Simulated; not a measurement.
# Na5SCoO2, a composed functional: a self-consistent calculation at fixed positions

Program: an electronic-structure code (development build), plane waves with its own PAW datasets. The cell is disordered. It was generated, and needn't be a real material.

## Input

Lengths are in Å, energies in eV and positions fractional. Keys for the starting density, mixing and convergence are left out.

```yaml
crystal:
  lattice:
    - [6.187796, -0.23509, -0.68538]
    - [-0.642249, 5.759818, -1.434321]
    - [0.288779, -0.363273, 5.012474]
  atoms:
    - { symbol: Na, position: [0.917898, 0.771298, 0.824743] }
    - { symbol: S, position: [0.872313, 0.161022, 0.26611] }
    - { symbol: Na, position: [0.763052, 0.251236, 0.792795] }
    - { symbol: Na, position: [0.638999, 0.690309, 0.278579] }
    - { symbol: Na, position: [0.101926, 0.568884, 0.259613] }
    - { symbol: Na, position: [0.346317, 0.461268, 0.733112] }
    - { symbol: Co, position: [0.340312, 0.014655, 0.324468] }
    - { symbol: O, position: [0.587522, 0.988109, 0.026383] }
    - { symbol: O, position: [0.145984, 0.15126, 0.052202] }
kpoints:
  mp_grid: { grid: [3, 3, 4], shift: [0.5, 0.0, 0.5] }
magnetization:
  spin_polarized: false
scf:
  occupations: { method: fermi_dirac, width: 0.1392 }
  lower_state_search: "off"
hamiltonian:
  pseudopotentials: { kind: paw }
  xc: { exchange: r2scan, correlation: pbesol }
basis:
  ecutwfc: 500
```

## Result

- Free energy: -14629.8587 eV per cell, -1625.5399 eV per atom (its zero depends on the PAW datasets)
- Energy extrapolated to zero smearing: -14629.6779 eV per cell
- Valence electrons: 80
- k-points at the start of the run: 18
- Spin: not polarised

Electrons near each atom are the smooth valence density's integral over a sphere (radii in Å: Na 1.40, S 1.32, Co 1.39, O 0.95). The spheres may overlap, only waves up to 11 Å⁻¹ are summed, and the values aren't ionic charges.

| Atom | Electrons |
|---|---|
| Na 1 | 8.33 |
| S 2 | 5.24 |
| Na 3 | 8.38 |
| Na 4 | 8.30 |
| Na 5 | 8.40 |
| Na 6 | 8.25 |
| Co 7 | 16.11 |
| O 8 | 5.49 |
| O 9 | 5.50 |

Long-wave Fourier components of the smooth valence density, as its integral over the cell times exp(-iG·r), in electrons:

| h k l | d, Å | Re | Im |
|---|---|---|---|
| 1 0 0 | 6.161 | -2.01 | -4.48 |
| 0 1 0 | 5.611 | 9.99 | -0.87 |
| 0 0 1 | 4.757 | 6.29 | -13.6 |
| 1 -1 0 | 4.471 | -4.44 | -2.22 |
| 0 1 -1 | 4.397 | -3.00 | 11.2 |
| 1 0 -1 | 3.945 | 17.8 | 2.56 |
| 1 1 0 | 3.887 | -10.9 | -1.67 |
| 1 -1 1 | 3.622 | -1.05 | 12.9 |
| 1 0 1 | 3.608 | -6.16 | 11.8 |
| 1 1 -1 | 3.538 | 21.8 | -13.4 |
| 0 1 1 | 3.159 | 9.95 | -13.9 |
| 2 0 0 | 3.081 | -9.39 | 6.04 |
| 1 -1 -1 | 2.986 | 5.90 | -3.09 |
| 2 -1 0 | 2.875 | -7.98 | -2.72 |

This state isn't known to be the ground state.
